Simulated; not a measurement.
# HgPbLi2, a composed functional: a self-consistent calculation at fixed positions

Program: an electronic-structure code (development build), plane waves with its own PAW datasets. The cell is a known structure type with other elements put in, then strained and with its atoms displaced. It was generated, and needn't be a real material.

## Input

Lengths are in Å, energies in eV and positions fractional. Keys for the starting density, mixing and convergence are left out.

```yaml
crystal:
  lattice:
    - [-0.011605, 3.658649, 3.527442]
    - [3.64332, 0.061032, 3.454805]
    - [3.733228, 3.675919, -0.028875]
  atoms:
    - { symbol: Hg, position: [0.940204, 0.986317, 0.019991] }
    - { symbol: Pb, position: [0.522725, 0.525819, 0.429181] }
    - { symbol: Li, position: [0.293299, 0.18498, 0.230549] }
    - { symbol: Li, position: [0.694545, 0.818021, 0.747168] }
kpoints:
  mp_grid: { grid: [4, 5, 4], shift: [0.5, 0.0, 0.5] }
magnetization:
  spin_polarized: false
scf:
  occupations: { method: fermi_dirac, width: 0.0236 }
  lower_state_search: "off"
hamiltonian:
  pseudopotentials: { kind: paw }
  xc: { exchange: pbe, correlation: none }
basis:
  ecutwfc: 420
```

## Result

- Free energy: -25854.6127 eV per cell, -6463.6532 eV per atom (its zero depends on the PAW datasets)
- Energy extrapolated to zero smearing: -25854.6111 eV per cell
- Valence electrons: 40
- k-points at the start of the run: 40
- Spin: not polarised

Electrons near each atom are the smooth valence density's integral over a sphere (radii in Å: Hg 1.40, Pb 1.40, Li 1.40). The spheres may overlap, only waves up to 11 Å⁻¹ are summed, and the values aren't ionic charges.

| Atom | Electrons |
|---|---|
| Hg 1 | 18.53 |
| Pb 2 | 12.03 |
| Li 3 | 2.58 |
| Li 4 | 2.53 |

Long-wave Fourier components of the smooth valence density, as its integral over the cell times exp(-iG·r), in electrons:

| h k l | d, Å | Re | Im |
|---|---|---|---|
| 0 0 1 | 4.218 | 6.71 | -6.19 |
| 1 0 0 | 4.195 | 3.27 | 7.04 |
| 1 1 1 | 4.174 | 4.14 | 3.65 |
| 0 1 0 | 4.082 | 7.46 | 2.86 |
| 0 1 1 | 3.692 | 19.6 | 1.73 |
| 1 0 1 | 3.636 | 18.5 | 5.80 |
| 1 1 0 | 3.504 | 16.9 | 3.54 |
| 1 1 2 | 2.619 | 19.3 | 6.34 |
| 1 0 -1 | 2.579 | 17.8 | 1.65 |
| 1 -1 0 | 2.563 | 18.8 | 3.32 |
| 2 1 1 | 2.539 | 17.4 | 7.37 |
| 0 1 -1 | 2.507 | 18.2 | -1.39 |
| 1 2 1 | 2.506 | 18.2 | 4.40 |
| 0 1 2 | 2.241 | 3.58 | -5.10 |

This state isn't known to be the ground state.
